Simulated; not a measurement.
# LiRhF6, a composed functional: a self-consistent calculation at fixed positions

Program: an electronic-structure code (development build), plane waves with its own PAW datasets. The cell is disordered. It was generated, and needn't be a real material.

## Input

Lengths are in Å, energies in eV and positions fractional. Keys for the starting density, mixing and convergence are left out.

```yaml
crystal:
  lattice:
    - [4.733782, 0.028502, 0.717043]
    - [-0.195317, 4.543074, -1.013343]
    - [0.127804, -0.079284, 4.660621]
  atoms:
    - { symbol: Li, position: [0.201689, 0.201822, 0.604447] }
    - { symbol: Rh, position: [0.520365, 0.52819, 0.113901] }
    - { symbol: F, position: [0.703649, 0.013897, 0.856034] }
    - { symbol: F, position: [0.734674, 0.364912, 0.525401] }
    - { symbol: F, position: [0.779012, 0.946754, 0.428079] }
    - { symbol: F, position: [0.994441, 0.593657, 0.299191] }
    - { symbol: F, position: [0.953943, 0.687278, 0.728029] }
    - { symbol: F, position: [0.012763, 0.035949, 0.076177] }
kpoints:
  mp_grid: { grid: [4, 4, 4], shift: [0.0, 0.0, 0.5] }
magnetization:
  spin_polarized: false
scf:
  occupations: { method: fermi_dirac, width: 0.0543 }
  lower_state_search: "off"
hamiltonian:
  pseudopotentials: { kind: paw }
  xc: { exchange: { rpbe: 0.78, pbe: 0.22 }, correlation: pbe }
basis:
  ecutwfc: 420
```

## Result

- Free energy: -11455.5104 eV per cell, -1431.9388 eV per atom (its zero depends on the PAW datasets)
- Energy extrapolated to zero smearing: -11455.4345 eV per cell
- Valence electrons: 62
- k-points at the start of the run: 32
- Spin: not polarised

Electrons near each atom are the smooth valence density's integral over a sphere (radii in Å: Li 1.40, Rh 1.40, F 0.96). The spheres may overlap, only waves up to 11 Å⁻¹ are summed, and the values aren't ionic charges.

| Atom | Electrons |
|---|---|
| Li 1 | 2.24 |
| Rh 2 | 15.42 |
| F 3 | 6.51 |
| F 4 | 6.53 |
| F 5 | 6.49 |
| F 6 | 6.53 |
| F 7 | 6.52 |
| F 8 | 6.51 |

Long-wave Fourier components of the smooth valence density, as the integral over the cell of the density times exp(-iG·r), in electrons:

| h k l | d, Å | Re | Im |
|---|---|---|---|
| 1 0 0 | 4.711 | 4.52 | 19.7 |
| 0 1 0 | 4.526 | -6.14 | 4.94 |
| 0 0 1 | 4.470 | 3.45 | -6.95 |
| 0 1 -1 | 3.618 | -1.60 | -7.05 |
| 1 0 1 | 3.549 | -10.5 | -2.03 |
| 1 -1 0 | 3.310 | 10.4 | -1.52 |
| 1 1 0 | 3.219 | 8.86 | 8.85 |
| 1 -1 1 | 3.114 | 14.9 | -2.68 |
| 1 0 -1 | 3.003 | -4.97 | -8.17 |
| 0 1 1 | 2.871 | 1.74 | 10.3 |
| 1 1 -1 | 2.674 | 14.5 | 5.33 |
| 1 1 1 | 2.554 | 5.18 | -10.2 |
| 1 -1 -1 | 2.360 | 8.80 | 11.1 |
| 2 0 0 | 2.355 | 7.36 | -2.99 |

This state isn't known to be the ground state.
